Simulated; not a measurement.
# Ge4Ca2Be4, PBE: a self-consistent calculation at fixed positions

Program: an electronic-structure code (development build), plane waves with its own PAW datasets. The cell is strained, with displaced atoms. It was generated, and needn't be a real material.

## Input

Lengths are in Å, energies in eV and positions fractional. Keys for the starting density, mixing and convergence are left out.

```yaml
crystal:
  lattice:
    - [4.033977, -0.015316, -0.013111]
    - [-0.015316, 4.020638, 0.006948]
    - [-0.032354, 0.017145, 10.022994]
  atoms:
    - { symbol: Ge, position: [0.232746, 0.261795, 0.370956] }
    - { symbol: Ge, position: [0.738579, 0.764225, 0.637601] }
    - { symbol: Ca, position: [0.251549, 0.27319, 0.748856] }
    - { symbol: Ca, position: [0.746628, 0.739903, 0.244888] }
    - { symbol: Be, position: [0.249159, 0.243859, 0.107011] }
    - { symbol: Be, position: [0.726378, 0.761846, 0.897601] }
    - { symbol: Ge, position: [0.740561, 0.250921, 0.001078] }
    - { symbol: Ge, position: [0.238501, 0.753137, 0.004492] }
    - { symbol: Be, position: [0.754708, 0.253648, 0.505843] }
    - { symbol: Be, position: [0.259814, 0.752662, 0.495976] }
kpoints:
  mp_grid: { grid: [5, 5, 2], shift: [0.5, 0.5, 0.5] }
magnetization:
  spin_polarized: false
scf:
  occupations: { method: fermi_dirac }
  lower_state_search: "off"
hamiltonian:
  pseudopotentials: { kind: paw }
  xc: pbe
basis:
  ecutwfc: 420
```

## Result

- Free energy: -21186.5184 eV per cell, -2118.6518 eV per atom (its zero depends on the PAW datasets)
- Energy extrapolated to zero smearing: -21186.4797 eV per cell
- Valence electrons: 84
- k-points at the start of the run: 25
- Spin: not polarised

Electrons near each atom are the smooth valence density's integral over a sphere (radii in Å: Ge 1.40, Ca 1.40, Be 1.31). The spheres may overlap, only waves up to 11 Å⁻¹ are summed, and the values aren't ionic charges.

| Atom | Electrons |
|---|---|
| Ge 1 | 13.06 |
| Ge 2 | 13.05 |
| Ca 3 | 8.49 |
| Ca 4 | 8.50 |
| Be 5 | 2.15 |
| Be 6 | 2.15 |
| Ge 7 | 13.20 |
| Ge 8 | 13.20 |
| Be 9 | 1.82 |
| Be 10 | 1.82 |

Long-wave Fourier components of the smooth valence density, as its integral over the cell times exp(-iG·r), in electrons:

| h k l | d, Å | Re | Im |
|---|---|---|---|
| 0 0 1 | 10.023 | 8.36 | 0.00 |
| 0 0 2 | 5.011 | 9.18 | -1.38 |
| 1 0 0 | 4.034 | 0.15 | 0.03 |
| 0 1 0 | 4.021 | -1.02 | 0.04 |
| 1 0 -1 | 3.751 | 4.11 | 2.19 |
| 0 1 1 | 3.736 | -3.72 | 1.52 |
| 1 0 1 | 3.734 | -4.63 | -0.79 |
| 0 1 -1 | 3.727 | 4.04 | -0.08 |
| 0 0 3 | 3.341 | 34.6 | -2.40 |
| 1 0 -2 | 3.152 | -18.1 | -2.65 |
| 0 1 2 | 3.141 | 20.3 | -2.65 |
| 1 0 2 | 3.132 | 18.7 | 0.66 |
| 0 1 -2 | 3.131 | -17.7 | 0.49 |
| 1 -1 0 | 2.858 | 10.4 | 2.39 |

This state isn't known to be the ground state.
